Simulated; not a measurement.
# Ba4Ge2Ga2N2, a composed functional: a self-consistent calculation at fixed positions

Program: an electronic-structure code (development build), plane waves with its own PAW datasets. The cell is strained, with displaced atoms. It was generated, and needn't be a real material.

## Input

Lengths are in Å, energies in eV and positions fractional. Keys for the starting density, mixing and convergence are left out.

```yaml
crystal:
  lattice:
    - [7.283545, -0.013652, -0.007371]
    - [-0.007928, 4.253154, 0.013123]
    - [-3.035667, 0.033145, 8.879001]
  atoms:
    - { symbol: Ba, position: [0.802078, 0.251287, 0.044006] }
    - { symbol: Ba, position: [0.193576, 0.744819, 0.988532] }
    - { symbol: Ba, position: [0.809466, 0.249869, 0.605044] }
    - { symbol: Ba, position: [0.195576, 0.71408, 0.379246] }
    - { symbol: Ge, position: [0.338426, 0.267398, 0.708793] }
    - { symbol: Ge, position: [0.653343, 0.749567, 0.280983] }
    - { symbol: Ga, position: [0.468721, 0.26899, 0.249207] }
    - { symbol: Ga, position: [0.553839, 0.749116, 0.741687] }
    - { symbol: "N", position: [0.171101, 0.218835, 0.15834] }
    - { symbol: "N", position: [0.818895, 0.722537, 0.835605] }
kpoints:
  mp_grid: { grid: [3, 4, 2], shift: [0.0, 0.0, 0.0] }
magnetization:
  spin_polarized: false
scf:
  occupations: { method: fermi_dirac }
  lower_state_search: "off"
hamiltonian:
  pseudopotentials: { kind: paw }
  xc:
    exchange: { pbe: { weight: 1.0, kappa: 0.99, mu: 0.2395 } }
    correlation: pbe
basis:
  ecutwfc: 420
```

## Result

- Free energy: -40872.3904 eV per cell, -4087.2390 eV per atom (its zero depends on the PAW datasets)
- Energy extrapolated to zero smearing: -40872.3525 eV per cell
- Valence electrons: 104
- k-points at the start of the run: 14
- Spin: not polarised

Electrons near each atom are the smooth valence density's integral over a sphere (radii in Å: Ba 1.40, Ge 1.40, Ga 1.40, N 1.02). The spheres may overlap, only waves up to 11 Å⁻¹ are summed, and the values aren't ionic charges.

| Atom | Electrons |
|---|---|
| Ba 1 | 7.41 |
| Ba 2 | 7.45 |
| Ba 3 | 7.36 |
| Ba 4 | 7.39 |
| Ge 5 | 12.83 |
| Ge 6 | 12.98 |
| Ga 7 | 12.22 |
| Ga 8 | 12.40 |
| N 9 | 4.72 |
| N 10 | 4.75 |

Long-wave Fourier components of the smooth valence density, as its integral over the cell times exp(-iG·r), in electrons:

| h k l | d, Å | Re | Im |
|---|---|---|---|
| 0 0 1 | 8.876 | 2.47 | -2.48 |
| 1 0 0 | 6.889 | -22.3 | 1.34 |
| 1 0 -1 | 6.572 | 6.36 | -0.51 |
| 1 0 1 | 4.747 | 7.76 | 0.40 |
| 1 0 -2 | 4.445 | 35.6 | -2.33 |
| 0 0 2 | 4.438 | -33.7 | -4.77 |
| 0 1 0 | 4.253 | -3.99 | -0.01 |
| 0 1 1 | 3.845 | -0.08 | 0.04 |
| 0 1 -1 | 3.826 | 2.07 | 1.05 |
| 2 0 -1 | 3.634 | 15.0 | 0.49 |
| 1 -1 0 | 3.622 | 14.5 | 1.42 |
| 1 1 0 | 3.616 | -11.5 | 0.47 |
| 1 -1 -1 | 3.580 | 3.68 | -3.94 |
| 1 1 -1 | 3.561 | -3.22 | 2.60 |

This state isn't known to be the ground state.
